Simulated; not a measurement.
# BVO3, HSE06: a self-consistent calculation at fixed positions

Program: an electronic-structure code (development build), plane waves with its own PAW datasets. The cell is a known structure type with other elements put in, at an estimated volume. It was generated, and needn't be a real material.

## Input

Lengths are in Å, energies in eV and positions fractional. Keys for the starting density, mixing and convergence are left out.

```yaml
crystal:
  lattice:
    - [3.39432255, 0.0, 0.0]
    - [0.0, 3.39432255, 0.0]
    - [0.0, 0.0, 3.39432255]
  atoms:
    - { symbol: B, position: [0.0, 0.0, 0.0] }
    - { symbol: V, position: [0.5, 0.5, 0.5], spin: 2.0 }
    - { symbol: O, position: [0.0, 0.5, 0.5] }
    - { symbol: O, position: [0.5, 0.0, 0.5] }
    - { symbol: O, position: [0.5, 0.5, 0.0] }
kpoints:
  mp_grid: { grid: [3, 3, 3], shift: [0, 0, 0] }
magnetization:
  spin_polarized: true
scf:
  occupations: { method: fermi_dirac }
hamiltonian:
  pseudopotentials: { kind: paw }
  xc: hse06
basis:
  ecutwfc: 420
```

## Result

The hybrid ran on the mesh above. Its free energy and density were then corrected to a 5×5×5 mesh, by adding the change that a PBE run showed between the two meshes.

- Free energy: -4761.5375 eV per cell, -952.3075 eV per atom (its zero depends on the PAW datasets)
- Valence electrons: 34
- k-points at the start of the run: 4
- Spin: collinear, with every site's spin moment under 0.01 μB

Electrons near each atom are the smooth valence density's integral over a sphere (radii in Å: B 1.15, V 1.40, O 0.95). The spheres may overlap, only waves up to 11 Å⁻¹ are summed, and the values aren't ionic charges.

| Atom | Electrons |
|---|---|
| B 1 | 1.98 |
| V 2 | 16.85 |
| O 3 | 6.00 |
| O 4 | 6.00 |
| O 5 | 6.00 |

Long-wave Fourier components of the smooth valence density, as the integral over the cell of the density times exp(-iG·r), in electrons:

| h k l | d, Å | Re | Im |
|---|---|---|---|
| 0 0 1 | 3.394 | -12.2 | 0.00 |
| 0 1 0 | 3.394 | -12.2 | 0.00 |
| 1 0 0 | 3.394 | -12.2 | 0.00 |
| 0 1 1 | 2.400 | 3.66 | 0.00 |
| 0 1 -1 | 2.400 | 3.66 | 0.00 |
| 1 0 1 | 2.400 | 3.66 | 0.00 |
| 1 0 -1 | 2.400 | 3.66 | 0.00 |
| 1 1 0 | 2.400 | 3.66 | 0.00 |
| 1 -1 0 | 2.400 | 3.66 | 0.00 |
| 1 1 1 | 1.960 | 3.89 | 0.00 |
| 1 1 -1 | 1.960 | 3.89 | 0.00 |
| 1 -1 1 | 1.960 | 3.89 | 0.00 |
| 1 -1 -1 | 1.960 | 3.89 | 0.00 |
| 0 0 2 | 1.697 | 11.8 | 0.00 |

This state isn't known to be the ground state. A hybrid can settle in a wrong state on a partly filled d or f shell, so these values are doubtful.
